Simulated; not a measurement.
# Sn2F6, r2SCAN: a self-consistent calculation at fixed positions

Program: an electronic-structure code (development build), plane waves with its own PAW datasets. The cell is a slab in vacuum. It was generated, and needn't be a real material.

## Input

Lengths are in Å, energies in eV and positions fractional. Keys for the starting density, mixing and convergence are left out.

```yaml
crystal:
  lattice:
    - [5.86533, 0.0, 0.0]
    - [2.829519, 5.003951, 0.0]
    - [0.0, 0.0, 20.41404554]
  atoms:
    - { symbol: Sn, position: [0.039111, 0.042194, 0.41637999] }
    - { symbol: Sn, position: [0.732676, 0.725694, 0.5301657] }
    - { symbol: F, position: [0.594617, 0.591318, 0.57768097] }
    - { symbol: F, position: [0.869176, 0.43725, 0.48246735] }
    - { symbol: F, position: [0.874006, 0.881705, 0.47603886] }
    - { symbol: F, position: [0.580282, 0.013951, 0.58362001] }
    - { symbol: F, position: [0.409135, 0.874977, 0.47758452] }
    - { symbol: F, position: [0.004776, 0.5901, 0.57957385] }
kpoints:
  mp_grid: { grid: [4, 4, 1], shift: [0.5, 0.5, 0.0] }
magnetization:
  spin_polarized: false
scf:
  occupations: { method: methfessel_paxton, width: 0.0125 }
  lower_state_search: "off"
hamiltonian:
  pseudopotentials: { kind: paw }
  xc: r2scan
efield:
  axis: 3
  dipole_correction: true
basis:
  ecutwfc: 500
```

## Result

- Free energy: -16931.3524 eV per cell, -2116.4191 eV per atom (its zero depends on the PAW datasets)
- Energy extrapolated to zero smearing: -16931.3524 eV per cell
- Valence electrons: 70
- k-points at the start of the run: 8
- Spin: not polarised

Electrons near each atom are the smooth valence density's integral over a sphere (radii in Å: Sn 1.40, F 0.96). The spheres may overlap, only waves up to 11 Å⁻¹ are summed, and the values aren't ionic charges.

| Atom | Electrons |
|---|---|
| Sn 1 | 11.95 |
| Sn 2 | 15.35 |
| F 3 | 6.94 |
| F 4 | 6.88 |
| F 5 | 6.85 |
| F 6 | 6.81 |
| F 7 | 6.75 |
| F 8 | 6.90 |

Long-wave Fourier components of the smooth valence density, as its integral over the cell times exp(-iG·r), in electrons:

| h k l | d, Å | Re | Im |
|---|---|---|---|
| 0 0 1 | 20.414 | -64.4 | 3.40 |
| 0 0 2 | 10.207 | 49.4 | -6.03 |
| 0 0 3 | 6.805 | -29.6 | 7.08 |
| 1 0 0 | 5.106 | 8.26 | 20.6 |
| 0 0 4 | 5.104 | 10.4 | -5.98 |
| 1 1 0 | 5.015 | -12.6 | -12.8 |
| 0 1 0 | 5.004 | 7.66 | 20.7 |
| 1 0 1 | 4.953 | -13.1 | -28.0 |
| 1 0 -1 | 4.953 | -1.53 | -11.5 |
| 1 1 1 | 4.870 | 8.98 | 1.76 |
| 1 1 -1 | 4.870 | 16.1 | 22.4 |
| 0 1 1 | 4.860 | -11.9 | -28.1 |
| 0 1 -1 | 4.860 | -1.14 | -11.7 |
| 1 0 2 | 4.566 | 14.9 | 31.3 |

This state isn't known to be the ground state.
